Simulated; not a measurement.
# Te2La2H4Mg2, r2SCAN: a self-consistent calculation at fixed positions

Program: an electronic-structure code (development build), plane waves with its own PAW datasets. The cell is a stack of two films. It was generated, and needn't be a real material.

## Input

Lengths are in Å, energies in eV and positions fractional. Keys for the starting density, mixing and convergence are left out.

```yaml
crystal:
  lattice:
    - [4.585623, -0.042714, 0.039921]
    - [0.042714, -4.515621, -0.10169]
    - [0.086854, 0.221244, 10.018956]
  atoms:
    - { symbol: Te, position: [0.422769, 0.149212, 0.162299] }
    - { symbol: Te, position: [0.929558, 0.64594, 0.47993] }
    - { symbol: La, position: [0.930978, 0.653699, 0.158991] }
    - { symbol: La, position: [0.422732, 0.156262, 0.496737] }
    - { symbol: H, position: [0.999128, 0.086966, 0.747144] }
    - { symbol: H, position: [0.489309, 0.976765, 0.899195] }
    - { symbol: H, position: [0.370267, 0.477758, 0.746642] }
    - { symbol: H, position: [0.883172, 0.587481, 0.894233] }
    - { symbol: Mg, position: [0.684101, 0.814536, 0.74285] }
    - { symbol: Mg, position: [0.180281, 0.287413, 0.90158] }
kpoints:
  mp_grid: { grid: [4, 4, 2], shift: [0.0, 0.0, 0.0] }
magnetization:
  spin_polarized: false
scf:
  occupations: { method: fermi_dirac }
  lower_state_search: "off"
hamiltonian:
  pseudopotentials: { kind: paw }
  xc: r2scan
basis:
  ecutwfc: 500
```

## Result

- Free energy: -30441.4246 eV per cell, -3044.1425 eV per atom (its zero depends on the PAW datasets)
- Energy extrapolated to zero smearing: -30441.3639 eV per cell
- Valence electrons: 78
- k-points at the start of the run: 20
- Spin: not polarised

Electrons near each atom are the smooth valence density's integral over a sphere (radii in Å: Te 1.40, La 1.40, H 0.66, Mg 1.40). The spheres may overlap, only waves up to 11 Å⁻¹ are summed, and the values aren't ionic charges.

| Atom | Electrons |
|---|---|
| Te 1 | 14.26 |
| Te 2 | 14.29 |
| La 3 | 8.18 |
| La 4 | 8.16 |
| H 5 | 0.66 |
| H 6 | 0.67 |
| H 7 | 0.64 |
| H 8 | 0.65 |
| Mg 9 | 8.90 |
| Mg 10 | 8.93 |

Long-wave Fourier components of the smooth valence density, as its integral over the cell times exp(-iG·r), in electrons:

| h k l | d, Å | Re | Im |
|---|---|---|---|
| 0 0 1 | 10.010 | -2.69 | -5.01 |
| 0 0 2 | 5.005 | 3.76 | -5.47 |
| 1 0 0 | 4.585 | 0.65 | -0.82 |
| 0 1 0 | 4.512 | 1.03 | -0.65 |
| 1 0 1 | 4.197 | -9.86 | -7.53 |
| 0 1 -1 | 4.184 | 9.58 | -12.6 |
| 1 0 -1 | 4.140 | -0.36 | -11.4 |
| 0 1 1 | 4.046 | -1.34 | -12.9 |
| 0 1 -2 | 3.428 | -9.58 | 3.98 |
| 1 0 2 | 3.411 | 13.8 | 4.67 |
| 1 0 -2 | 3.351 | 7.95 | -14.0 |
| 0 0 3 | 3.337 | -31.0 | -5.98 |
| 0 1 2 | 3.279 | -7.31 | -8.24 |
| 1 1 0 | 3.247 | -40.6 | 11.8 |

This state isn't known to be the ground state.
